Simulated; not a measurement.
# Sc2Cl6, PBEsol: a self-consistent calculation at fixed positions

Program: an electronic-structure code (development build), plane waves with its own PAW datasets. The cell is strained, with displaced atoms. It was generated, and needn't be a real material.

## Input

Lengths are in Å, energies in eV and positions fractional. Keys for the starting density, mixing and convergence are left out.

```yaml
crystal:
  lattice:
    - [6.666888, -0.114674, 0.032717]
    - [-3.432754, 5.871224, -0.044593]
    - [0.096628, -3.906236, 6.017428]
  atoms:
    - { symbol: Sc, position: [0.342514, 0.670427, 0.004098] }
    - { symbol: Sc, position: [0.652603, 0.308108, 0.99868] }
    - { symbol: Cl, position: [0.7193, 0.149195, 0.227528] }
    - { symbol: Cl, position: [0.096748, 0.833208, 0.25795] }
    - { symbol: Cl, position: [0.442168, 0.528209, 0.250083] }
    - { symbol: Cl, position: [0.255708, 0.847991, 0.75903] }
    - { symbol: Cl, position: [0.909658, 0.201292, 0.754062] }
    - { symbol: Cl, position: [0.601013, 0.500578, 0.749442] }
kpoints:
  mp_grid: { grid: [4, 4, 3], shift: [0.0, 0.0, 0.5] }
magnetization:
  spin_polarized: false
scf:
  occupations: { method: fermi_dirac, width: 0.023 }
  lower_state_search: "off"
hamiltonian:
  pseudopotentials: { kind: paw }
  xc: pbesol
basis:
  ecutwfc: 420
```

## Result

- Free energy: -10603.4164 eV per cell, -1325.4271 eV per atom (its zero depends on the PAW datasets)
- Energy extrapolated to zero smearing: -10603.4164 eV per cell
- Valence electrons: 64
- k-points at the start of the run: 26
- Spin: not polarised

Electrons near each atom are the smooth valence density's integral over a sphere (radii in Å: Sc 1.40, Cl 1.28). The spheres may overlap, only waves up to 11 Å⁻¹ are summed, and the values aren't ionic charges.

| Atom | Electrons |
|---|---|
| Sc 1 | 9.28 |
| Sc 2 | 9.34 |
| Cl 3 | 6.20 |
| Cl 4 | 6.14 |
| Cl 5 | 6.16 |
| Cl 6 | 6.16 |
| Cl 7 | 6.17 |
| Cl 8 | 6.13 |

Long-wave Fourier components of the smooth valence density, as the integral over the cell of the density times exp(-iG·r), in electrons:

| h k l | d, Å | Re | Im |
|---|---|---|---|
| 0 0 1 | 5.998 | 19.1 | -0.08 |
| 1 -1 0 | 5.557 | -11.4 | -0.93 |
| 0 1 -1 | 5.546 | -9.19 | -0.04 |
| 1 0 0 | 5.437 | -11.5 | 0.89 |
| 1 -1 1 | 4.946 | -8.71 | 0.18 |
| 0 1 0 | 4.860 | -6.96 | 0.13 |
| 1 0 -1 | 4.806 | -8.68 | -1.13 |
| 0 1 -2 | 3.574 | -4.54 | -0.99 |
| 1 -1 -1 | 3.547 | -8.67 | 1.46 |
| 1 0 1 | 3.537 | -8.65 | 1.79 |
| 1 -2 1 | 3.400 | 2.36 | -2.69 |
| 2 -1 0 | 3.332 | 1.14 | -0.61 |
| 1 1 -1 | 3.300 | 0.94 | 2.08 |
| 1 -1 2 | 3.086 | -3.93 | 1.75 |

This state isn't known to be the ground state.
